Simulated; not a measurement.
# RhCuN2, B3LYP: a self-consistent calculation at fixed positions

Program: an electronic-structure code (development build), plane waves with its own PAW datasets. The cell is a known structure type with other elements put in, then strained and with its atoms displaced. It was generated, and needn't be a real material.

## Input

Lengths are in Å, energies in eV and positions fractional. Keys for the starting density, mixing and convergence are left out.

```yaml
crystal:
  lattice:
    - [3.002812, -0.007856, -0.003367]
    - [-1.50821, 2.607269, 0.007885]
    - [-0.001729, -1.722232, 5.585413]
  atoms:
    - { symbol: Rh, position: [0.463413, 0.010069, 0.480254], spin: 1.0 }
    - { symbol: Cu, position: [0.91792, 0.016321, 0.01355], spin: -1.0 }
    - { symbol: "N", position: [0.097238, 0.205377, 0.334192] }
    - { symbol: "N", position: [0.906618, 0.76102, 0.687137] }
kpoints:
  mp_grid: { grid: [7, 7, 3], shift: [0, 0, 0] }
magnetization:
  spin_polarized: true
scf:
  occupations: { method: cold, width: 0.0103 }
hamiltonian:
  pseudopotentials: { kind: paw }
  xc: b3lyp
basis:
  ecutwfc: 420
```

## Result

- Free energy: -13813.9343 eV per cell, -3453.4836 eV per atom (its zero depends on the PAW datasets)
- Energy extrapolated to zero smearing: -13813.9343 eV per cell
- Valence electrons: 46
- k-points at the start of the run: 74
- Spin: collinear
- Total spin moment of the cell: about -0.6 μB

Electrons near each atom are the smooth valence density's integral over a sphere (radii in Å: Rh 1.40, Cu 1.40, N 1.02). The spheres may overlap, only waves up to 11 Å⁻¹ are summed, and the values aren't ionic charges. The spin moments are the program's own, from other spheres that don't overlap.

| Atom | Electrons | Spin moment, μB |
|---|---|---|
| Rh 1 | 17.35 | -0.16 |
| Cu 2 | 19.09 | -0.04 |
| N 3 | 5.27 | -0.12 |
| N 4 | 4.91 | -0.13 |

Long-wave Fourier components of the smooth valence density, as its integral over the cell times exp(-iG·r), in electrons:

| h k l | d, Å | Re | Im |
|---|---|---|---|
| 0 0 1 | 5.590 | -1.09 | -2.98 |
| 0 0 2 | 2.795 | 19.6 | 0.61 |
| 1 -1 0 | 2.578 | 6.33 | 4.65 |
| 0 1 -1 | 2.571 | 9.12 | 2.35 |
| 1 0 0 | 2.565 | 7.65 | 4.43 |
| 0 1 0 | 2.490 | 23.0 | -1.84 |
| 1 -1 1 | 2.486 | 21.4 | 9.97 |
| 1 0 -1 | 2.479 | 20.5 | 8.47 |
| 1 -1 -1 | 2.218 | 12.4 | 9.53 |
| 1 0 1 | 2.207 | 14.2 | 8.12 |
| 0 1 -2 | 2.207 | 15.4 | -2.55 |
| 0 1 1 | 2.061 | 0.43 | -2.75 |
| 1 -1 2 | 2.054 | 0.41 | 2.49 |
| 1 0 -2 | 2.052 | -1.90 | 7.01 |

This state isn't known to be the ground state.
